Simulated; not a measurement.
# O2HgRb2, PBEsol: a self-consistent calculation at fixed positions

Program: an electronic-structure code (development build), plane waves with its own PAW datasets. The cell is a known structure type with other elements put in, at an estimated volume. It was generated, and needn't be a real material.

## Input

Lengths are in Å, energies in eV and positions fractional. Keys for the starting density, mixing and convergence are left out.

```yaml
crystal:
  lattice:
    - [0.0, 4.221382, 0.0]
    - [4.221382, 0.0, 0.0]
    - [2.110691, 2.110691, -7.040489]
  atoms:
    - { symbol: O, position: [0.136, 0.136, 0.728] }
    - { symbol: O, position: [0.864, 0.864, 0.272] }
    - { symbol: Hg, position: [0.0, 0.0, 0.0] }
    - { symbol: Rb, position: [0.343, 0.343, 0.314] }
    - { symbol: Rb, position: [0.657, 0.657, 0.686] }
kpoints:
  mp_grid: { grid: [5, 5, 3], shift: [0.0, 0.0, 0.0] }
magnetization:
  spin_polarized: false
scf:
  occupations: { method: fermi_dirac, width: 0.0662 }
  lower_state_search: "off"
hamiltonian:
  pseudopotentials: { kind: paw }
  xc: pbesol
basis:
  ecutwfc: 420
```

## Result

- Free energy: -21223.8207 eV per cell, -4244.7641 eV per atom (its zero depends on the PAW datasets)
- Energy extrapolated to zero smearing: -21223.8207 eV per cell
- Valence electrons: 50
- k-points at the start of the run: 24
- Spin: not polarised

Electrons near each atom are the smooth valence density's integral over a sphere (radii in Å: O 0.95, Hg 1.40, Rb 1.40). The spheres may overlap, only waves up to 11 Å⁻¹ are summed, and the values aren't ionic charges.

| Atom | Electrons |
|---|---|
| O 1 | 5.59 |
| O 2 | 5.59 |
| Hg 3 | 19.05 |
| Rb 4 | 7.47 |
| Rb 5 | 7.47 |

Long-wave Fourier components of the smooth valence density, as its integral over the cell times exp(-iG·r), in electrons:

| h k l | d, Å | Re | Im |
|---|---|---|---|
| 0 0 1 | 7.040 | 10.5 | 0.00 |
| 0 1 0 | 4.044 | 15.8 | 0.00 |
| 0 1 1 | 4.044 | 15.8 | 0.00 |
| 1 0 0 | 4.044 | 15.8 | 0.00 |
| 1 0 1 | 4.044 | 15.8 | 0.00 |
| 0 0 2 | 3.520 | -2.80 | 0.00 |
| 0 1 2 | 3.139 | 13.8 | 0.00 |
| 0 1 -1 | 3.139 | 13.8 | 0.00 |
| 1 0 2 | 3.139 | 13.8 | 0.00 |
| 1 0 -1 | 3.139 | 13.8 | 0.00 |
| 1 1 1 | 2.985 | 29.6 | 0.00 |
| 1 -1 0 | 2.985 | 29.6 | 0.00 |
| 1 1 0 | 2.748 | 7.38 | 0.00 |
| 1 1 2 | 2.748 | 7.38 | 0.00 |

This state isn't known to be the ground state.
